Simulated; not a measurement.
# MnCuAg2S4, r2SCAN +U: a self-consistent calculation at fixed positions

Program: an electronic-structure code (development build), plane waves with its own PAW datasets. The cell is a known structure type with other elements put in, at an estimated volume. It was generated, and needn't be a real material.

## Input

Lengths are in Å, energies in eV and positions fractional. Keys for the starting density, mixing and convergence are left out.

```yaml
crystal:
  lattice:
    - [0.0, 5.66992463, 0.0]
    - [5.66992463, 0.0, 0.0]
    - [2.83496231, 2.83496231, -5.41309864]
  atoms:
    - { symbol: Mn, position: [0.0, 0.0, 0.0] }
    - { symbol: Cu, position: [0.5, 0.5, 0.0] }
    - { symbol: Ag, position: [0.25, 0.75, 0.5] }
    - { symbol: Ag, position: [0.75, 0.25, 0.5] }
    - { symbol: S, position: [0.377, 0.377, 0.736] }
    - { symbol: S, position: [0.623, 0.113, 0.264] }
    - { symbol: S, position: [0.887, 0.887, 0.736] }
    - { symbol: S, position: [0.113, 0.623, 0.264] }
kpoints:
  mp_grid: { grid: [4, 4, 4], shift: [0.0, 0.0, 0.0] }
magnetization:
  spin_polarized: true
scf:
  occupations: { method: fermi_dirac }
hamiltonian:
  pseudopotentials: { kind: paw }
  xc: r2scan
  hubbard:
    projectors: all-electron-ortho-atomic
    sites:
      - { species: Cu, l: d, u_eff: 3.26 }
      - { species: Mn, l: d, u_eff: 1.29 }
basis:
  ecutwfc: 500
```

## Result

- Free energy: -29366.9751 eV per cell, -3670.8719 eV per atom (its zero depends on the PAW datasets)
- Energy extrapolated to zero smearing: -29366.8715 eV per cell
- Valence electrons: 96
- k-points at the start of the run: 13
- Spin: collinear
- Total spin moment of the cell: about 3.1 μB

Electrons near each atom are the smooth valence density's integral over a sphere (radii in Å: Mn 1.40, Cu 1.40, Ag 1.40, S 1.32). The spheres may overlap, only waves up to 11 Å⁻¹ are summed, and the values aren't ionic charges. The spin moments are the program's own, from other spheres that don't overlap.

| Atom | Electrons | Spin moment, μB |
|---|---|---|
| Mn 1 | 14.00 | 4.13 |
| Cu 2 | 18.25 | -0.10 |
| Ag 3 | 18.25 | -0.16 |
| Ag 4 | 18.25 | -0.16 |
| S 5 | 5.40 | -0.19 |
| S 6 | 5.40 | -0.19 |
| S 7 | 5.40 | -0.19 |
| S 8 | 5.40 | -0.19 |

Long-wave Fourier components of the smooth valence density, as its integral over the cell times exp(-iG·r), in electrons:

| h k l | d, Å | Re | Im |
|---|---|---|---|
| 0 0 1 | 5.413 | -4.29 | 0.00 |
| 0 1 1 | 5.023 | -3.94 | 0.00 |
| 1 0 1 | 5.023 | -3.94 | 0.00 |
| 0 1 0 | 5.023 | -3.94 | 0.00 |
| 1 0 0 | 5.023 | -3.94 | 0.00 |
| 1 1 1 | 4.009 | -1.67 | 0.00 |
| 1 -1 0 | 4.009 | -1.67 | 0.00 |
| 1 1 2 | 3.222 | 52.1 | -11.7 |
| 1 1 0 | 3.222 | 52.1 | 11.7 |
| 1 -1 1 | 3.222 | 52.1 | 11.7 |
| 1 -1 -1 | 3.222 | 52.1 | -11.7 |
| 0 1 2 | 3.044 | -4.59 | 0.00 |
| 0 1 -1 | 3.044 | -4.59 | 0.00 |
| 1 0 2 | 3.044 | -4.59 | 0.00 |

This state isn't known to be the ground state.
